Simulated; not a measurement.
# Ti2BaB2, HSE06: a self-consistent calculation at fixed positions

Program: an electronic-structure code (development build), plane waves with its own PAW datasets. The cell is a known structure type with other elements put in, at an estimated volume. It was generated, and needn't be a real material.

## Input

Lengths are in Å, energies in eV and positions fractional. Keys for the starting density, mixing and convergence are left out.

```yaml
crystal:
  lattice:
    - [0.0, 3.921575, 0.0]
    - [3.921575, 0.0, 0.0]
    - [1.960787, 1.960787, -5.634447]
  atoms:
    - { symbol: Ti, position: [0.75, 0.25, 0.5], spin: 1.0 }
    - { symbol: Ti, position: [0.25, 0.75, 0.5], spin: 1.0 }
    - { symbol: Ba, position: [0.0, 0.0, 0.0] }
    - { symbol: B, position: [0.319, 0.319, 0.362] }
    - { symbol: B, position: [0.681, 0.681, 0.638] }
kpoints:
  mp_grid: { grid: [3, 3, 2], shift: [0, 0, 0] }
magnetization:
  spin_polarized: true
scf:
  occupations: { method: fermi_dirac }
hamiltonian:
  pseudopotentials: { kind: paw }
  xc: hse06
basis:
  ecutwfc: 420
```

## Result

The hybrid ran on the mesh above. Its free energy and density were then corrected to a 5×5×3 mesh, by adding the change that a PBE run showed between the two meshes.

- Free energy: -11263.3417 eV per cell, -2252.6683 eV per atom (its zero depends on the PAW datasets)
- Valence electrons: 40
- k-points at the start of the run: 8
- Spin: collinear, with every site's spin moment under 0.01 μB

Electrons near each atom are the smooth valence density's integral over a sphere (radii in Å: Ti 1.40, Ba 1.40, B 1.15). The spheres may overlap, only waves up to 11 Å⁻¹ are summed, and the values aren't ionic charges.

| Atom | Electrons |
|---|---|
| Ti 1 | 11.49 |
| Ti 2 | 11.49 |
| Ba 3 | 7.40 |
| B 4 | 3.12 |
| B 5 | 3.12 |

Long-wave Fourier components of the smooth valence density, as its integral over the cell times exp(-iG·r), in electrons:

| h k l | d, Å | Re | Im |
|---|---|---|---|
| 0 0 1 | 5.634 | -16.7 | 0.00 |
| 0 1 0 | 3.704 | 3.07 | 0.00 |
| 0 1 1 | 3.704 | 3.07 | 0.00 |
| 1 0 0 | 3.704 | 3.07 | 0.00 |
| 1 0 1 | 3.704 | 3.07 | 0.00 |
| 0 0 2 | 2.817 | 16.4 | 0.00 |
| 1 1 1 | 2.773 | -7.83 | 0.00 |
| 1 -1 0 | 2.773 | -7.83 | 0.00 |
| 0 1 2 | 2.713 | 5.22 | 0.00 |
| 0 1 -1 | 2.713 | 5.22 | 0.00 |
| 1 0 2 | 2.713 | 5.22 | 0.00 |
| 1 0 -1 | 2.713 | 5.22 | 0.00 |
| 1 -1 1 | 2.488 | 13.1 | 0.00 |
| 1 -1 -1 | 2.488 | 13.1 | 0.00 |

This state isn't known to be the ground state.
